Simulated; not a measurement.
# SeO2Y2, r2SCAN: a self-consistent calculation at fixed positions

Program: an electronic-structure code (development build), plane waves with its own PAW datasets. The cell is a known structure type with other elements put in, at an estimated volume. It was generated, and needn't be a real material.

## Input

Lengths are in Å, energies in eV and positions fractional. Keys for the starting density, mixing and convergence are left out.

```yaml
crystal:
  lattice:
    - [1.944803, 3.368496, 0.0]
    - [-1.944803, 3.368496, 0.0]
    - [0.0, 0.0, 6.926001]
  atoms:
    - { symbol: Se, position: [0.0, 0.0, 0.0] }
    - { symbol: O, position: [0.3333, 0.3334, 0.62] }
    - { symbol: O, position: [0.6667, 0.6666, 0.38] }
    - { symbol: "Y", position: [0.3333, 0.3334, 0.29] }
    - { symbol: "Y", position: [0.6667, 0.6666, 0.71] }
kpoints:
  mp_grid: { grid: [5, 5, 3], shift: [0.0, 0.0, 0.0] }
magnetization:
  spin_polarized: false
scf:
  occupations: { method: gaussian, width: 0.2727 }
  lower_state_search: "off"
hamiltonian:
  pseudopotentials: { kind: paw }
  xc: r2scan
basis:
  ecutwfc: 500
```

## Result

- Free energy: -14346.5925 eV per cell, -2869.3185 eV per atom (its zero depends on the PAW datasets)
- Energy extrapolated to zero smearing: -14346.5925 eV per cell
- Valence electrons: 50
- k-points at the start of the run: 24
- Spin: not polarised

Electrons near each atom are the smooth valence density's integral over a sphere (radii in Å: Se 1.40, O 0.95, Y 1.40). The spheres may overlap, only waves up to 11 Å⁻¹ are summed, and the values aren't ionic charges.

| Atom | Electrons |
|---|---|
| Se 1 | 15.20 |
| O 2 | 5.73 |
| O 3 | 5.73 |
| Y 4 | 8.85 |
| Y 5 | 8.85 |

Long-wave Fourier components of the smooth valence density, as its integral over the cell times exp(-iG·r), in electrons:

| h k l | d, Å | Re | Im |
|---|---|---|---|
| 0 0 1 | 6.926 | 1.89 | 0.00 |
| 0 0 2 | 3.463 | 2.04 | 0.00 |
| 0 1 0 | 3.369 | 0.88 | 0.00 |
| 1 0 0 | 3.369 | 0.89 | 0.00 |
| 1 1 0 | 3.369 | 0.89 | 0.00 |
| 0 1 1 | 3.029 | 12.4 | 0.00 |
| 0 1 -1 | 3.029 | 19.2 | 0.00 |
| 1 0 1 | 3.029 | 12.4 | 0.00 |
| 1 0 -1 | 3.029 | 19.2 | 0.00 |
| 1 1 1 | 3.029 | 19.2 | 0.00 |
| 1 1 -1 | 3.029 | 12.4 | 0.00 |
| 0 1 2 | 2.415 | 9.19 | 0.00 |
| 0 1 -2 | 2.415 | 15.8 | 0.00 |
| 1 0 2 | 2.415 | 9.19 | 0.00 |

This state isn't known to be the ground state.
